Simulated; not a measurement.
# K3P4Na2In2, PBE with spin-orbit coupling: a self-consistent calculation at fixed positions

Program: an electronic-structure code (development build), plane waves with its own PAW datasets. The cell is a crystal's, with a point defect. It was generated, and needn't be a real material.

## Input

Lengths are in Å, energies in eV and positions fractional. Keys for the starting density, mixing and convergence are left out.

```yaml
crystal:
  lattice:
    - [0.00289, 0.001142, 6.534567]
    - [6.610211, 0.01175, 0.0029]
    - [3.316823, 7.37248, -3.26455]
  atoms:
    - { symbol: K, position: [0.768173, 0.380276, 0.607165] }
    - { symbol: K, position: [0.705084, 0.081314, 0.353266] }
    - { symbol: K, position: [0.313131, 0.903519, 0.647952] }
    - { symbol: P, position: [0.566767, 0.578735, 0.186649] }
    - { symbol: P, position: [0.443564, 0.391641, 0.79544] }
    - { symbol: P, position: [0.976941, 0.855959, 0.789108] }
    - { symbol: P, position: [0.146978, 0.203075, 0.220909] }
    - { symbol: Na, position: [0.263879, 0.987429, 0.990935] }
    - { symbol: Na, position: [0.753851, 0.025081, 0.002772] }
    - { symbol: In, position: [0.797859, 0.495472, 0.991992] }
    - { symbol: In, position: [0.219416, 0.486916, 0.946142] }
kpoints:
  mp_grid: { grid: [3, 3, 3], shift: [0.0, 0.5, 0.0] }
magnetization:
  noncollinear: true
  spin_orbit: true
scf:
  occupations: { method: fermi_dirac, width: 0.0331 }
hamiltonian:
  pseudopotentials: { kind: paw_fr }
  xc: pbe
basis:
  ecutwfc: 420
```

## Result

- Free energy: -21810.0766 eV per cell, -1982.7342 eV per atom (its zero depends on the PAW datasets)
- Energy extrapolated to zero smearing: -21810.0529 eV per cell
- Valence electrons: 91
- k-points at the start of the run: 14
- Spin: spinor wavefunctions, with every site's spin moment under 0.01 μB

Electrons near each atom are the smooth valence density's integral over a sphere (radii in Å: K 1.40, P 1.39, Na 1.40, In 1.40). The spheres may overlap, only waves up to 11 Å⁻¹ are summed, and the values aren't ionic charges.

| Atom | Electrons |
|---|---|
| K 1 | 7.86 |
| K 2 | 7.87 |
| K 3 | 7.90 |
| P 4 | 4.28 |
| P 5 | 4.46 |
| P 6 | 4.46 |
| P 7 | 4.32 |
| Na 8 | 8.44 |
| Na 9 | 8.33 |
| In 10 | 11.48 |
| In 11 | 11.63 |

Long-wave Fourier components of the smooth valence density, as its integral over the cell times exp(-iG·r), in electrons:

| h k l | d, Å | Re | Im |
|---|---|---|---|
| 0 0 1 | 7.367 | 28.4 | 9.80 |
| 0 1 1 | 6.039 | -15.7 | -3.97 |
| 0 1 0 | 6.023 | -1.88 | -7.57 |
| 1 0 0 | 5.974 | -0.36 | 4.96 |
| 1 0 -1 | 5.973 | -3.45 | -7.75 |
| 1 1 0 | 4.649 | 6.53 | -5.08 |
| 1 -1 -1 | 4.645 | -4.74 | 7.20 |
| 0 1 2 | 3.949 | -1.79 | -1.75 |
| 1 1 1 | 3.937 | -5.52 | 7.25 |
| 0 1 -1 | 3.936 | -2.50 | 6.54 |
| 1 -1 -2 | 3.933 | 0.03 | -4.72 |
| 1 1 -1 | 3.927 | -8.30 | -0.94 |
| 1 0 1 | 3.927 | 12.9 | -3.33 |
| 1 0 -2 | 3.925 | 3.83 | 2.56 |

A later search on this cell and these settings reached a state 3.2 meV per atom lower, so the state above isn't the ground state.
